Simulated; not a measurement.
# PSb7Nb4, PBE: a self-consistent calculation at fixed positions

Program: an electronic-structure code (development build), plane waves with its own PAW datasets. The cell is a crystal's, with a point defect. It was generated, and needn't be a real material.

## Input

Lengths are in Å, energies in eV and positions fractional. Keys for the starting density, mixing and convergence are left out.

```yaml
crystal:
  lattice:
    - [0.016522, 7.104428, -0.032813]
    - [5.022492, -1.764462, 0.046653]
    - [-0.977091, 1.806536, -7.0377]
  atoms:
    - { symbol: P, position: [0.056217, 0.248911, 0.970789] }
    - { symbol: Sb, position: [0.558159, 0.237821, 0.970894] }
    - { symbol: Sb, position: [0.434184, 0.762534, 0.047646] }
    - { symbol: Sb, position: [0.923997, 0.738927, 0.012507] }
    - { symbol: Nb, position: [0.41965, 0.383309, 0.704207] }
    - { symbol: Nb, position: [0.916243, 0.391832, 0.701449] }
    - { symbol: Nb, position: [0.072195, 0.604876, 0.317866] }
    - { symbol: Nb, position: [0.583987, 0.60152, 0.302765] }
    - { symbol: Sb, position: [0.305851, 0.796135, 0.59908] }
    - { symbol: Sb, position: [0.792368, 0.786331, 0.609263] }
    - { symbol: Sb, position: [0.187435, 0.173407, 0.391626] }
    - { symbol: Sb, position: [0.700097, 0.220124, 0.405402] }
kpoints:
  mp_grid: { grid: [3, 4, 3], shift: [0.5, 0.0, 0.0] }
magnetization:
  spin_polarized: false
scf:
  occupations: { method: fermi_dirac }
  lower_state_search: "off"
hamiltonian:
  pseudopotentials: { kind: paw }
  xc: pbe
basis:
  ecutwfc: 420
```

## Result

- Free energy: -64357.9080 eV per cell, -5363.1590 eV per atom (its zero depends on the PAW datasets)
- Energy extrapolated to zero smearing: -64357.8663 eV per cell
- Valence electrons: 162
- k-points at the start of the run: 19
- Spin: not polarised

Electrons near each atom are the smooth valence density's integral over a sphere (radii in Å: P 1.39, Sb 1.40, Nb 1.40). The spheres may overlap, only waves up to 11 Å⁻¹ are summed, and the values aren't ionic charges.

| Atom | Electrons |
|---|---|
| P 1 | 4.39 |
| Sb 2 | 13.43 |
| Sb 3 | 13.37 |
| Sb 4 | 13.28 |
| Nb 5 | 11.40 |
| Nb 6 | 11.50 |
| Nb 7 | 11.45 |
| Nb 8 | 11.50 |
| Sb 9 | 13.32 |
| Sb 10 | 13.36 |
| Sb 11 | 13.26 |
| Sb 12 | 13.38 |

Long-wave Fourier components of the smooth valence density, as its integral over the cell times exp(-iG·r), in electrons:

| h k l | d, Å | Re | Im |
|---|---|---|---|
| 0 0 1 | 7.022 | -14.4 | -0.78 |
| 1 0 0 | 6.580 | -8.66 | 5.71 |
| 1 0 1 | 5.349 | -10.8 | 2.97 |
| 0 1 0 | 4.973 | -16.3 | 8.37 |
| 1 -1 0 | 4.676 | -4.68 | -11.8 |
| 1 -1 1 | 4.506 | -0.56 | -5.99 |
| 1 0 -1 | 4.394 | -5.90 | 3.62 |
| 0 1 -1 | 4.370 | -2.91 | 7.69 |
| 0 1 1 | 3.805 | 2.31 | 5.91 |
| 0 0 2 | 3.511 | 15.9 | -0.97 |
| 1 1 0 | 3.507 | 1.12 | 2.23 |
| 1 -1 -1 | 3.475 | -3.92 | -5.10 |
| 1 0 2 | 3.383 | -6.77 | 6.95 |
| 2 -1 1 | 3.291 | 5.06 | -5.66 |

This state isn't known to be the ground state.
